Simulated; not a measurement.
# Cd2V4N8, a composed functional: a self-consistent calculation at fixed positions

Program: an electronic-structure code (development build), plane waves with its own PAW datasets. The cell is a known structure type with other elements put in, then strained and with its atoms displaced. It was generated, and needn't be a real material.

## Input

Lengths are in Å, energies in eV and positions fractional. Keys for the starting density, mixing and convergence are left out.

```yaml
crystal:
  lattice:
    - [-0.019004, 4.335024, 4.305815]
    - [4.377175, -0.044107, 4.330917]
    - [4.391597, 4.374547, -0.058528]
  atoms:
    - { symbol: Cd, position: [0.997432, 0.018974, 0.980487] }
    - { symbol: Cd, position: [0.22983, 0.243353, 0.254336] }
    - { symbol: V, position: [0.624014, 0.620373, 0.62018] }
    - { symbol: V, position: [0.124703, 0.644188, 0.600664] }
    - { symbol: V, position: [0.6201, 0.634649, 0.132399] }
    - { symbol: V, position: [0.642277, 0.110204, 0.589857] }
    - { symbol: "N", position: [0.376934, 0.404937, 0.382366] }
    - { symbol: "N", position: [0.423563, 0.864096, 0.885108] }
    - { symbol: "N", position: [0.381359, 0.403247, 0.806994] }
    - { symbol: "N", position: [0.799406, 0.444971, 0.898885] }
    - { symbol: "N", position: [0.823192, 0.409851, 0.408677] }
    - { symbol: "N", position: [0.844596, 0.845789, 0.830972] }
    - { symbol: "N", position: [0.396885, 0.794606, 0.403567] }
    - { symbol: "N", position: [0.883293, 0.849326, 0.432792] }
kpoints:
  mp_grid: { grid: [4, 4, 4], shift: [0.0, 0.5, 0.5] }
magnetization:
  spin_polarized: false
scf:
  occupations: { method: fermi_dirac, width: 0.0157 }
  lower_state_search: "off"
hamiltonian:
  pseudopotentials: { kind: paw }
  xc: { exchange: { pbe: 0.25, rpw86: 0.75 }, correlation: lyp }
basis:
  ecutwfc: 420
```

## Result

- Free energy: -31397.4922 eV per cell, -2242.6780 eV per atom (its zero depends on the PAW datasets)
- Energy extrapolated to zero smearing: -31397.4922 eV per cell
- Valence electrons: 132
- k-points at the start of the run: 32
- Spin: not polarised

Electrons near each atom are the smooth valence density's integral over a sphere (radii in Å: Cd 1.40, V 1.40, N 1.02). The spheres may overlap, only waves up to 11 Å⁻¹ are summed, and the values aren't ionic charges.

| Atom | Electrons |
|---|---|
| Cd 1 | 18.80 |
| Cd 2 | 18.91 |
| V 3 | 12.95 |
| V 4 | 13.37 |
| V 5 | 13.23 |
| V 6 | 12.79 |
| N 7 | 4.86 |
| N 8 | 4.84 |
| N 9 | 4.80 |
| N 10 | 4.89 |
| N 11 | 4.96 |
| N 12 | 4.95 |
| N 13 | 5.03 |
| N 14 | 5.04 |

Long-wave Fourier components of the smooth valence density, as its integral over the cell times exp(-iG·r), in electrons:

| h k l | d, Å | Re | Im |
|---|---|---|---|
| 0 0 1 | 5.093 | -5.87 | 0.44 |
| 0 1 0 | 5.070 | -1.68 | 3.84 |
| 1 0 0 | 5.031 | -0.20 | 2.98 |
| 1 1 1 | 5.002 | -4.81 | -4.57 |
| 0 1 1 | 4.394 | -1.04 | -0.51 |
| 1 0 1 | 4.376 | -2.87 | 0.67 |
| 1 1 0 | 4.347 | 2.47 | -4.48 |
| 0 1 -1 | 3.114 | 28.8 | -4.92 |
| 1 -1 0 | 3.102 | 30.1 | 3.36 |
| 1 0 -1 | 3.102 | 27.4 | -0.10 |
| 1 1 2 | 3.099 | 28.8 | 3.61 |
| 1 2 1 | 3.078 | 29.8 | -7.75 |
| 2 1 1 | 3.055 | 28.2 | 4.10 |
| 0 1 2 | 2.655 | 22.4 | 21.1 |

This state isn't known to be the ground state.
